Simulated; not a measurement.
# CsZn4As2Sb, r2SCAN: a self-consistent calculation at fixed positions

Program: an electronic-structure code (development build), plane waves with its own PAW datasets. The cell is a crystal's, with a point defect. It was generated, and needn't be a real material.

## Input

Lengths are in Å, energies in eV and positions fractional. Keys for the starting density, mixing and convergence are left out.

```yaml
crystal:
  lattice:
    - [4.172646, -0.003348, 0.003626]
    - [-0.003348, 4.190672, 0.00383]
    - [0.009174, 0.009689, 10.529976]
  atoms:
    - { symbol: Cs, position: [0.989945, 0.00532, 0.50145] }
    - { symbol: Zn, position: [0.9877, 0.496373, 0.157099] }
    - { symbol: Zn, position: [0.491703, 0.01316, 0.151037] }
    - { symbol: Zn, position: [0.994383, 0.496007, 0.84805] }
    - { symbol: Zn, position: [0.496999, 0.002415, 0.842057] }
    - { symbol: As, position: [0.50924, 0.499385, 0.28484] }
    - { symbol: As, position: [0.508017, 0.51131, 0.71838] }
    - { symbol: Sb, position: [0.007795, 0.996893, 0.99806] }
kpoints:
  mp_grid: { grid: [4, 4, 2], shift: [0.0, 0.5, 0.5] }
magnetization:
  spin_polarized: false
scf:
  occupations: { method: fermi_dirac }
  lower_state_search: "off"
hamiltonian:
  pseudopotentials: { kind: paw }
  xc: r2scan
basis:
  ecutwfc: 500
```

## Result

- Free energy: -35219.1676 eV per cell, -4402.3960 eV per atom (its zero depends on the PAW datasets)
- Energy extrapolated to zero smearing: -35219.1572 eV per cell
- Valence electrons: 102
- k-points at the start of the run: 16
- Spin: not polarised

Electrons near each atom are the smooth valence density's integral over a sphere (radii in Å: Cs 1.40, Zn 1.40, As 1.40, Sb 1.40). The spheres may overlap, only waves up to 11 Å⁻¹ are summed, and the values aren't ionic charges.

| Atom | Electrons |
|---|---|
| Cs 1 | 6.74 |
| Zn 2 | 11.39 |
| Zn 3 | 11.40 |
| Zn 4 | 11.43 |
| Zn 5 | 11.42 |
| As 6 | 14.24 |
| As 7 | 14.27 |
| Sb 8 | 13.55 |

Long-wave Fourier components of the smooth valence density, as its integral over the cell times exp(-iG·r), in electrons:

| h k l | d, Å | Re | Im |
|---|---|---|---|
| 0 0 1 | 10.530 | 26.3 | 0.38 |
| 0 0 2 | 5.265 | -20.7 | 0.59 |
| 0 1 0 | 4.191 | -8.20 | -0.56 |
| 1 0 0 | 4.173 | -8.22 | 1.48 |
| 0 1 1 | 3.896 | 9.73 | -0.02 |
| 0 1 -1 | 3.891 | 12.5 | -1.16 |
| 1 0 1 | 3.881 | 11.3 | -1.14 |
| 1 0 -1 | 3.877 | 10.9 | -0.59 |
| 0 0 3 | 3.510 | -16.2 | -0.20 |
| 0 1 2 | 3.282 | 32.4 | -0.85 |
| 0 1 -2 | 3.276 | 32.8 | 0.54 |
| 1 0 2 | 3.273 | 32.6 | -1.19 |
| 1 0 -2 | 3.267 | 32.5 | -1.75 |
| 1 -1 0 | 2.959 | -1.64 | -2.71 |

This state isn't known to be the ground state.
